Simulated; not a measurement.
# As4Rb4Mn2, PBEsol: a self-consistent calculation at fixed positions

Program: an electronic-structure code (development build), plane waves with its own PAW datasets. The cell is a known structure type with other elements put in, at an estimated volume. It was generated, and needn't be a real material.

## Input

Lengths are in Å, energies in eV and positions fractional. Keys for the starting density, mixing and convergence are left out.

```yaml
crystal:
  lattice:
    - [0.0, 0.0, 6.583576]
    - [7.215019, 0.0, 0.0]
    - [3.60751, 6.856009, -3.291788]
  atoms:
    - { symbol: As, position: [0.8948, 0.2984, 0.7896] }
    - { symbol: As, position: [0.1052, 0.7016, 0.2104] }
    - { symbol: As, position: [0.6052, 0.088, 0.2104] }
    - { symbol: As, position: [0.3948, 0.912, 0.7896] }
    - { symbol: Rb, position: [0.1451, 0.1845, 0.2902] }
    - { symbol: Rb, position: [0.8549, 0.8155, 0.7098] }
    - { symbol: Rb, position: [0.3549, 0.4747, 0.7098] }
    - { symbol: Rb, position: [0.6451, 0.5253, 0.2902] }
    - { symbol: Mn, position: [0.25, 0.0, 0.0] }
    - { symbol: Mn, position: [0.75, 0.0, 0.0] }
kpoints:
  mp_grid: { grid: [3, 3, 3], shift: [0.0, 0.0, 0.5] }
magnetization:
  spin_polarized: false
scf:
  occupations: { method: fermi_dirac, width: 0.1435 }
  lower_state_search: "off"
hamiltonian:
  pseudopotentials: { kind: paw }
  xc: pbesol
basis:
  ecutwfc: 420
```

## Result

- Free energy: -39857.5712 eV per cell, -3985.7571 eV per atom (its zero depends on the PAW datasets)
- Energy extrapolated to zero smearing: -39857.2696 eV per cell
- Valence electrons: 126
- k-points at the start of the run: 8
- Spin: not polarised

Electrons near each atom are the smooth valence density's integral over a sphere (radii in Å: As 1.40, Rb 1.40, Mn 1.40). The spheres may overlap, only waves up to 11 Å⁻¹ are summed, and the values aren't ionic charges.

| Atom | Electrons |
|---|---|
| As 1 | 13.92 |
| As 2 | 13.92 |
| As 3 | 13.92 |
| As 4 | 13.92 |
| Rb 5 | 7.47 |
| Rb 6 | 7.47 |
| Rb 7 | 7.47 |
| Rb 8 | 7.47 |
| Mn 9 | 14.19 |
| Mn 10 | 14.19 |

Long-wave Fourier components of the smooth valence density, as its integral over the cell times exp(-iG·r), in electrons:

| h k l | d, Å | Re | Im |
|---|---|---|---|
| 0 0 1 | 6.856 | 33.9 | 0.00 |
| 0 1 0 | 6.385 | 33.9 | 0.00 |
| 0 1 1 | 6.385 | 33.9 | 0.00 |
| 1 1 1 | 3.967 | 23.9 | 0.00 |
| 1 -1 0 | 3.967 | -23.9 | 0.00 |
| 1 1 -1 | 3.967 | -23.9 | 0.00 |
| 1 -1 -2 | 3.967 | 23.9 | 0.00 |
| 0 1 2 | 3.861 | 26.5 | 0.00 |
| 0 1 -1 | 3.861 | 26.5 | 0.00 |
| 0 2 1 | 3.607 | -22.3 | 0.00 |
| 0 0 2 | 3.428 | -33.2 | 0.00 |
| 2 0 -1 | 3.292 | 39.4 | 0.00 |
| 0 2 0 | 3.192 | 15.9 | 0.00 |
| 0 2 2 | 3.192 | 15.9 | 0.00 |

This state isn't known to be the ground state.
